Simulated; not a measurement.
# NdBi2N4Br, r2SCAN: a self-consistent calculation at fixed positions

Program: an electronic-structure code (development build), plane waves with its own PAW datasets. The cell is a known structure type with other elements put in, at an estimated volume. It was generated, and needn't be a real material.

## Input

Lengths are in Å, energies in eV and positions fractional. Keys for the starting density, mixing and convergence are left out.

```yaml
crystal:
  lattice:
    - [3.94926387, 0.0, 0.0]
    - [0.0, 3.94926387, 0.0]
    - [0.0, 0.0, 9.27008535]
  atoms:
    - { symbol: Nd, position: [0.0, 0.0, 0.0] }
    - { symbol: Bi, position: [0.5, 0.5, 0.7242] }
    - { symbol: Bi, position: [0.5, 0.5, 0.2758] }
    - { symbol: "N", position: [0.5, 0.0, 0.839] }
    - { symbol: "N", position: [0.0, 0.5, 0.839] }
    - { symbol: "N", position: [0.5, 0.0, 0.161] }
    - { symbol: "N", position: [0.0, 0.5, 0.161] }
    - { symbol: Br, position: [0.0, 0.0, 0.5] }
kpoints:
  mp_grid: { grid: [5, 5, 2], shift: [0.0, 0.0, 0.5] }
magnetization:
  spin_polarized: false
scf:
  occupations: { method: cold, width: 0.1767 }
  lower_state_search: standard
hamiltonian:
  pseudopotentials: { kind: paw }
  xc: r2scan
basis:
  ecutwfc: 500
```

## Result

- Free energy: -36496.1578 eV per cell, -4562.0197 eV per atom (its zero depends on the PAW datasets)
- Energy extrapolated to zero smearing: -36496.1618 eV per cell
- Valence electrons: 71
- k-points at the start of the run: 6
- Spin: not polarised

Electrons near each atom are the smooth valence density's integral over a sphere (radii in Å: Nd 1.40, Bi 1.40, N 1.02, Br 1.40). The spheres may overlap, only waves up to 11 Å⁻¹ are summed, and the values aren't ionic charges.

| Atom | Electrons |
|---|---|
| Nd 1 | 11.53 |
| Bi 2 | 12.82 |
| Bi 3 | 12.82 |
| N 4 | 4.73 |
| N 5 | 4.73 |
| N 6 | 4.73 |
| N 7 | 4.73 |
| Br 8 | 6.08 |

Long-wave Fourier components of the smooth valence density, as its integral over the cell times exp(-iG·r), in electrons:

| h k l | d, Å | Re | Im |
|---|---|---|---|
| 0 0 1 | 9.270 | 12.0 | 0.00 |
| 0 0 2 | 4.635 | -13.7 | 0.00 |
| 0 1 0 | 3.949 | -6.85 | 0.00 |
| 1 0 0 | 3.949 | -6.85 | 0.00 |
| 0 1 1 | 3.633 | 7.23 | 0.00 |
| 0 1 -1 | 3.633 | 7.23 | 0.00 |
| 1 0 1 | 3.633 | 7.23 | 0.00 |
| 1 0 -1 | 3.633 | 7.23 | 0.00 |
| 0 0 3 | 3.090 | -2.64 | 0.00 |
| 0 1 2 | 3.006 | 24.3 | 0.00 |
| 0 1 -2 | 3.006 | 24.3 | 0.00 |
| 1 0 2 | 3.006 | 24.3 | 0.00 |
| 1 0 -2 | 3.006 | 24.3 | 0.00 |
| 1 1 0 | 2.793 | 9.92 | 0.00 |

This state isn't known to be the ground state.
